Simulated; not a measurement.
# Ba6Co6S12, r2SCAN: a self-consistent calculation at fixed positions

Program: an electronic-structure code (development build), plane waves with its own PAW datasets. The cell is a slab in vacuum. It was generated, and needn't be a real material.

## Input

Lengths are in Å, energies in eV and positions fractional. Keys for the starting density, mixing and convergence are left out.

```yaml
crystal:
  lattice:
    - [4.696755, 0.0, 0.0]
    - [-0.076932, -4.382983, 0.0]
    - [0.0, 0.0, 41.79088059]
  atoms:
    - { symbol: Ba, position: [0.769939, 0.198656, 0.28994789] }
    - { symbol: Ba, position: [0.851233, 0.213756, 0.49869765] }
    - { symbol: Ba, position: [0.938076, 0.195827, 0.71068892] }
    - { symbol: Ba, position: [0.218678, 0.754525, 0.20339366] }
    - { symbol: Ba, position: [0.336689, 0.737502, 0.41715433] }
    - { symbol: Ba, position: [0.384623, 0.690119, 0.62422091] }
    - { symbol: Co, position: [0.816976, 0.246801, 0.37888138] }
    - { symbol: Co, position: [0.85263, 0.273795, 0.57881108] }
    - { symbol: Co, position: [0.900446, 0.119406, 0.79660634] }
    - { symbol: Co, position: [0.259096, 0.74371, 0.33268475] }
    - { symbol: Co, position: [0.375643, 0.782017, 0.54413263] }
    - { symbol: Co, position: [0.416222, 0.72304, 0.75921002] }
    - { symbol: S, position: [0.722229, 0.282754, 0.21287926] }
    - { symbol: S, position: [0.788819, 0.219548, 0.42189847] }
    - { symbol: S, position: [0.855232, 0.183035, 0.6377932] }
    - { symbol: S, position: [0.263985, 0.763379, 0.2783408] }
    - { symbol: S, position: [0.399226, 0.724999, 0.48683548] }
    - { symbol: S, position: [0.469004, 0.682398, 0.70113954] }
    - { symbol: S, position: [0.290473, 0.211463, 0.35259725] }
    - { symbol: S, position: [0.39346, 0.232819, 0.56469899] }
    - { symbol: S, position: [0.428473, 0.198956, 0.77663906] }
    - { symbol: S, position: [0.806632, 0.733915, 0.35122664] }
    - { symbol: S, position: [0.863126, 0.763774, 0.56487413] }
    - { symbol: S, position: [0.919056, 0.708831, 0.77464691] }
kpoints:
  mp_grid: { grid: [4, 4, 1], shift: [0.5, 0.5, 0.0] }
magnetization:
  spin_polarized: false
scf:
  occupations: { method: fermi_dirac, width: 0.0343 }
  lower_state_search: "off"
hamiltonian:
  pseudopotentials: { kind: paw }
  xc: r2scan
efield:
  axis: 3
  dipole_correction: true
basis:
  ecutwfc: 500
```

## Result

- Free energy: -77470.4920 eV per cell, -3227.9372 eV per atom (its zero depends on the PAW datasets)
- Energy extrapolated to zero smearing: -77470.4503 eV per cell
- Valence electrons: 234
- k-points at the start of the run: 8
- Spin: not polarised

Electrons near each atom are the smooth valence density's integral over a sphere (radii in Å: Ba 1.40, Co 1.39, S 1.32). The spheres may overlap, only waves up to 11 Å⁻¹ are summed, and the values aren't ionic charges.

| Atom | Electrons |
|---|---|
| Ba 1 | 7.36 |
| Ba 2 | 7.34 |
| Ba 3 | 7.35 |
| Ba 4 | 7.32 |
| Ba 5 | 7.38 |
| Ba 6 | 7.34 |
| Co 7 | 17.22 |
| Co 8 | 16.76 |
| Co 9 | 16.57 |
| Co 10 | 16.77 |
| Co 11 | 16.64 |
| Co 12 | 16.59 |
| S 13 | 5.28 |
| S 14 | 6.02 |
| S 15 | 5.32 |
| S 16 | 5.38 |
| S 17 | 5.38 |
| S 18 | 5.31 |
| S 19 | 5.35 |
| S 20 | 5.51 |
| S 21 | 5.37 |
| S 22 | 5.35 |
| S 23 | 5.45 |
| S 24 | 5.52 |

Long-wave Fourier components of the smooth valence density, as its integral over the cell times exp(-iG·r), in electrons:

| h k l | d, Å | Re | Im |
|---|---|---|---|
| 0 0 1 | 41.791 | -107 | 14.1 |
| 0 0 2 | 20.895 | -39.5 | 15.7 |
| 0 0 3 | 13.930 | 5.99 | -9.00 |
| 0 0 4 | 10.448 | 14.1 | -54.6 |
| 0 0 5 | 8.358 | 42.2 | 67.5 |
| 0 0 6 | 6.965 | -21.6 | -14.6 |
| 0 0 7 | 5.970 | -23.5 | -6.31 |
| 0 0 8 | 5.224 | -13.0 | -8.47 |
| 1 0 0 | 4.696 | 0.51 | 4.63 |
| 1 0 1 | 4.667 | -4.94 | -7.04 |
| 1 0 -1 | 4.667 | 13.9 | -0.48 |
| 0 0 9 | 4.643 | 31.2 | -4.40 |
| 1 0 2 | 4.582 | -5.20 | 14.4 |
| 1 0 -2 | 4.582 | -3.60 | -2.53 |

This state isn't known to be the ground state.
